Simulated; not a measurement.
# Na6S4Rb2, r2SCAN: a self-consistent calculation at fixed positions

Program: an electronic-structure code (development build), plane waves with its own PAW datasets. The cell is a known structure type with other elements put in, at an estimated volume. It was generated, and needn't be a real material.

## Input

Lengths are in Å, energies in eV and positions fractional. Keys for the starting density, mixing and convergence are left out.

```yaml
crystal:
  lattice:
    - [0.0, 4.425379, 0.0]
    - [8.361728, -2.21269, 0.0]
    - [3.604922, 0.0, -8.127304]
  atoms:
    - { symbol: Na, position: [0.0568, 0.1136, 0.601] }
    - { symbol: Na, position: [0.9432, 0.8864, 0.399] }
    - { symbol: S, position: [0.5192, 0.0384, 0.7801] }
    - { symbol: S, position: [0.4808, 0.9616, 0.2199] }
    - { symbol: Na, position: [0.5922, 0.1844, 0.3559] }
    - { symbol: Na, position: [0.4078, 0.8156, 0.6441] }
    - { symbol: Na, position: [0.6891, 0.3782, 0.5587] }
    - { symbol: Na, position: [0.3109, 0.6218, 0.4413] }
    - { symbol: S, position: [0.1993, 0.3986, 0.3029] }
    - { symbol: S, position: [0.8007, 0.6014, 0.6971] }
    - { symbol: Rb, position: [0.1358, 0.2716, 0.9531] }
    - { symbol: Rb, position: [0.8642, 0.7284, 0.0469] }
kpoints:
  mp_grid: { grid: [4, 3, 3], shift: [0.0, 0.5, 0.5] }
magnetization:
  spin_polarized: false
scf:
  occupations: { method: fermi_dirac, width: 0.0255 }
  lower_state_search: "off"
hamiltonian:
  pseudopotentials: { kind: paw }
  xc: r2scan
basis:
  ecutwfc: 500
```

## Result

- Free energy: -19123.8528 eV per cell, -1593.6544 eV per atom (its zero depends on the PAW datasets)
- Energy extrapolated to zero smearing: -19123.8528 eV per cell
- Valence electrons: 96
- k-points at the start of the run: 19
- Spin: not polarised

Electrons near each atom are the smooth valence density's integral over a sphere (radii in Å: Na 1.40, S 1.32, Rb 1.40). The spheres may overlap, only waves up to 11 Å⁻¹ are summed, and the values aren't ionic charges.

| Atom | Electrons |
|---|---|
| Na 1 | 8.42 |
| Na 2 | 8.42 |
| S 3 | 5.31 |
| S 4 | 5.31 |
| Na 5 | 8.40 |
| Na 6 | 8.40 |
| Na 7 | 8.37 |
| Na 8 | 8.37 |
| S 9 | 5.30 |
| S 10 | 5.30 |
| Rb 11 | 7.45 |
| Rb 12 | 7.45 |

Long-wave Fourier components of the smooth valence density, as its integral over the cell times exp(-iG·r), in electrons:

| h k l | d, Å | Re | Im |
|---|---|---|---|
| 0 0 1 | 8.127 | -26.2 | 0.00 |
| 0 1 0 | 7.644 | 7.13 | 0.00 |
| 0 1 1 | 7.216 | -0.71 | 0.00 |
| 0 1 -1 | 4.698 | 0.36 | 0.00 |
| 0 1 2 | 4.404 | -2.32 | 0.00 |
| 1 -1 0 | 4.251 | -2.23 | 0.00 |
| 1 0 0 | 4.251 | -2.23 | 0.00 |
| 0 2 1 | 4.170 | -0.71 | 0.00 |
| 0 0 2 | 4.064 | 7.02 | 0.00 |
| 1 0 1 | 3.954 | 5.17 | 0.00 |
| 1 -1 -1 | 3.954 | 5.17 | 0.00 |
| 0 2 0 | 3.822 | -8.65 | 0.00 |
| 0 2 2 | 3.608 | -11.1 | 0.00 |
| 1 -1 1 | 3.604 | 6.84 | 0.00 |

This state isn't known to be the ground state.
